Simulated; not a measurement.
# Na4I3, a composed functional: a self-consistent calculation at fixed positions

Program: an electronic-structure code (development build), plane waves with its own PAW datasets. The cell is a crystal's, with a point defect. It was generated, and needn't be a real material.

## Input

Lengths are in Å, energies in eV and positions fractional. Keys for the starting density, mixing and convergence are left out.

```yaml
crystal:
  lattice:
    - [7.09595, 0.10394, -0.019146]
    - [0.104282, 7.240505, -0.084467]
    - [-0.020672, -0.088583, 7.275507]
  atoms:
    - { symbol: Na, position: [0.255039, 0.226324, 0.247689] }
    - { symbol: Na, position: [0.724847, 0.770979, 0.231398] }
    - { symbol: Na, position: [0.278081, 0.750517, 0.756773] }
    - { symbol: Na, position: [0.734985, 0.259911, 0.73629] }
    - { symbol: I, position: [0.504003, 0.459563, 0.97834] }
    - { symbol: I, position: [0.006388, 0.48234, 0.491563] }
    - { symbol: I, position: [0.017491, 0.997219, 0.019718] }
kpoints:
  mp_grid: { grid: [3, 3, 3], shift: [0.5, 0.0, 0.5] }
magnetization:
  spin_polarized: false
scf:
  occupations: { method: fermi_dirac, width: 0.0436 }
  lower_state_search: "off"
hamiltonian:
  pseudopotentials: { kind: paw }
  xc: { exchange: r2scan, correlation: pbesol }
total_charge: -1
basis:
  ecutwfc: 500
```

## Result

- Free energy: -28579.8220 eV per cell, -4082.8317 eV per atom (its zero depends on the PAW datasets)
- Energy extrapolated to zero smearing: -28579.8218 eV per cell
- Valence electrons: 88
- k-points at the start of the run: 14
- Spin: not polarised

Electrons near each atom are the smooth valence density's integral over a sphere (radii in Å: Na 1.40, I 1.40). The spheres may overlap, only waves up to 11 Å⁻¹ are summed, and the values aren't ionic charges.

| Atom | Electrons |
|---|---|
| Na 1 | 8.21 |
| Na 2 | 8.15 |
| Na 3 | 8.16 |
| Na 4 | 8.22 |
| I 5 | 15.19 |
| I 6 | 15.16 |
| I 7 | 15.18 |

Long-wave Fourier components of the smooth valence density, as its integral over the cell times exp(-iG·r), in electrons:

| h k l | d, Å | Re | Im |
|---|---|---|---|
| 0 0 1 | 7.274 | 15.6 | -0.64 |
| 0 1 0 | 7.237 | -12.7 | -5.27 |
| 1 0 0 | 7.094 | 11.2 | -1.92 |
| 0 1 -1 | 5.192 | 14.1 | 5.53 |
| 1 1 0 | 5.141 | 13.4 | -1.38 |
| 1 0 -1 | 5.091 | -13.5 | 4.16 |
| 0 1 1 | 5.070 | 14.7 | -5.44 |
| 1 0 1 | 5.066 | -14.4 | -5.84 |
| 1 -1 0 | 4.994 | 13.0 | -2.51 |
| 1 1 -1 | 4.239 | 37.6 | -27.5 |
| 1 1 1 | 4.158 | 36.1 | 32.4 |
| 1 -1 1 | 4.142 | 39.8 | -34.5 |
| 1 -1 -1 | 4.093 | 37.5 | 21.1 |
| 0 0 2 | 3.637 | 6.46 | -0.91 |

This state isn't known to be the ground state.
